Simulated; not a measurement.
# Nd2Ge6Cr2, r2SCAN: a self-consistent calculation at fixed positions

Program: an electronic-structure code (development build), plane waves with its own PAW datasets. The cell is strained, with displaced atoms. It was generated, and needn't be a real material.

## Input

Lengths are in Å, energies in eV and positions fractional. Keys for the starting density, mixing and convergence are left out.

```yaml
crystal:
  lattice:
    - [6.148201, 0.044269, 0.030079]
    - [-3.035762, 5.218062, 0.037859]
    - [0.027943, 0.056745, 5.617419]
  atoms:
    - { symbol: Nd, position: [0.349812, 0.677523, 0.734385] }
    - { symbol: Nd, position: [0.659682, 0.321638, 0.271317] }
    - { symbol: Ge, position: [0.178169, 0.384371, 0.257981] }
    - { symbol: Ge, position: [0.800063, 0.176949, 0.748531] }
    - { symbol: Ge, position: [0.627364, 0.815711, 0.248752] }
    - { symbol: Ge, position: [0.81547, 0.609409, 0.746792] }
    - { symbol: Ge, position: [0.206797, 0.810642, 0.251468] }
    - { symbol: Ge, position: [0.37449, 0.193118, 0.746825] }
    - { symbol: Cr, position: [0.018564, 0.023031, 0.993477] }
    - { symbol: Cr, position: [0.003151, 0.983899, 0.509277] }
kpoints:
  mp_grid: { grid: [4, 4, 3], shift: [0.0, 0.0, 0.0] }
magnetization:
  spin_polarized: false
scf:
  occupations: { method: fermi_dirac, width: 0.0135 }
  lower_state_search: standard
hamiltonian:
  pseudopotentials: { kind: paw }
  xc: r2scan
basis:
  ecutwfc: 500
```

## Result

- Free energy: -47270.7722 eV per cell, -4727.0772 eV per atom (its zero depends on the PAW datasets)
- Energy extrapolated to zero smearing: -47270.7605 eV per cell
- Valence electrons: 140
- k-points at the start of the run: 26
- Spin: not polarised

Electrons near each atom are the smooth valence density's integral over a sphere (radii in Å: Nd 1.40, Ge 1.40, Cr 1.40). The spheres may overlap, only waves up to 11 Å⁻¹ are summed, and the values aren't ionic charges.

| Atom | Electrons |
|---|---|
| Nd 1 | 11.59 |
| Nd 2 | 11.59 |
| Ge 3 | 13.18 |
| Ge 4 | 13.22 |
| Ge 5 | 13.17 |
| Ge 6 | 13.19 |
| Ge 7 | 13.22 |
| Ge 8 | 13.28 |
| Cr 9 | 13.67 |
| Cr 10 | 13.72 |

Long-wave Fourier components of the smooth valence density, as its integral over the cell times exp(-iG·r), in electrons:

| h k l | d, Å | Re | Im |
|---|---|---|---|
| 0 0 1 | 5.616 | -3.80 | 1.30 |
| 1 0 0 | 5.336 | 12.5 | -1.16 |
| 1 -1 0 | 5.269 | 11.6 | 0.55 |
| 0 1 0 | 5.239 | 15.4 | -0.78 |
| 1 0 1 | 3.905 | -10.4 | -0.23 |
| 0 1 1 | 3.870 | 12.2 | -0.96 |
| 1 -1 -1 | 3.846 | -11.3 | -1.05 |
| 1 -1 1 | 3.839 | 13.3 | 4.69 |
| 1 0 -1 | 3.833 | 12.0 | -1.46 |
| 0 1 -1 | 3.793 | -9.67 | -2.86 |
| 2 -1 0 | 3.074 | 16.8 | -1.59 |
| 1 1 0 | 3.056 | 15.3 | -1.83 |
| 1 -2 0 | 3.018 | 17.1 | 2.12 |
| 0 0 2 | 2.808 | -49.4 | 0.14 |

This state isn't known to be the ground state.
